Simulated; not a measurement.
# CoNaS2, PBE: a self-consistent calculation at fixed positions

Program: an electronic-structure code (development build), plane waves with its own PAW datasets. The cell is a known structure type with other elements put in, then strained and with its atoms displaced. It was generated, and needn't be a real material.

## Input

Lengths are in Å, energies in eV and positions fractional. Keys for the starting density, mixing and convergence are left out.

```yaml
crystal:
  lattice:
    - [1.693067, 2.876499, -0.001176]
    - [-1.714129, 2.888659, 0.026615]
    - [-0.043598, -1.894965, 6.0059]
  atoms:
    - { symbol: Co, position: [0.457224, 0.440004, 0.452463] }
    - { symbol: Na, position: [0.972998, 0.972761, 0.000279] }
    - { symbol: S, position: [0.256201, 0.227045, 0.748148] }
    - { symbol: S, position: [0.737583, 0.796214, 0.302924] }
kpoints:
  mp_grid: { grid: [6, 6, 3], shift: [0.0, 0.5, 0.0] }
magnetization:
  spin_polarized: false
scf:
  occupations: { method: fermi_dirac }
  lower_state_search: "off"
hamiltonian:
  pseudopotentials: { kind: paw }
  xc: pbe
basis:
  ecutwfc: 420
```

## Result

- Free energy: -8417.5521 eV per cell, -2104.3880 eV per atom (its zero depends on the PAW datasets)
- Energy extrapolated to zero smearing: -8417.5054 eV per cell
- Valence electrons: 38
- k-points at the start of the run: 54
- Spin: not polarised

Electrons near each atom are the smooth valence density's integral over a sphere (radii in Å: Co 1.39, Na 1.40, S 1.32). The spheres may overlap, only waves up to 11 Å⁻¹ are summed, and the values aren't ionic charges.

| Atom | Electrons |
|---|---|
| Co 1 | 17.11 |
| Na 2 | 8.72 |
| S 3 | 5.30 |
| S 4 | 5.78 |

Long-wave Fourier components of the smooth valence density, as its integral over the cell times exp(-iG·r), in electrons:

| h k l | d, Å | Re | Im |
|---|---|---|---|
| 0 0 1 | 6.014 | -8.39 | -4.25 |
| 0 0 2 | 3.007 | 12.2 | 8.68 |
| 0 1 0 | 2.912 | -3.96 | -3.51 |
| 1 0 0 | 2.882 | -5.73 | -2.16 |
| 1 1 -1 | 2.842 | -5.32 | -1.97 |
| 1 0 -1 | 2.789 | 14.0 | -0.10 |
| 0 1 -1 | 2.782 | 13.9 | 1.67 |
| 1 1 0 | 2.753 | 11.1 | 9.67 |
| 0 1 1 | 2.486 | 17.9 | 7.41 |
| 1 0 1 | 2.443 | 18.6 | 6.59 |
| 1 1 -2 | 2.419 | 19.8 | 3.37 |
| 1 0 -2 | 2.283 | -3.33 | 4.82 |
| 1 1 1 | 2.262 | 0.16 | -6.85 |
| 0 1 -2 | 2.260 | -4.33 | 3.39 |

This state isn't known to be the ground state.
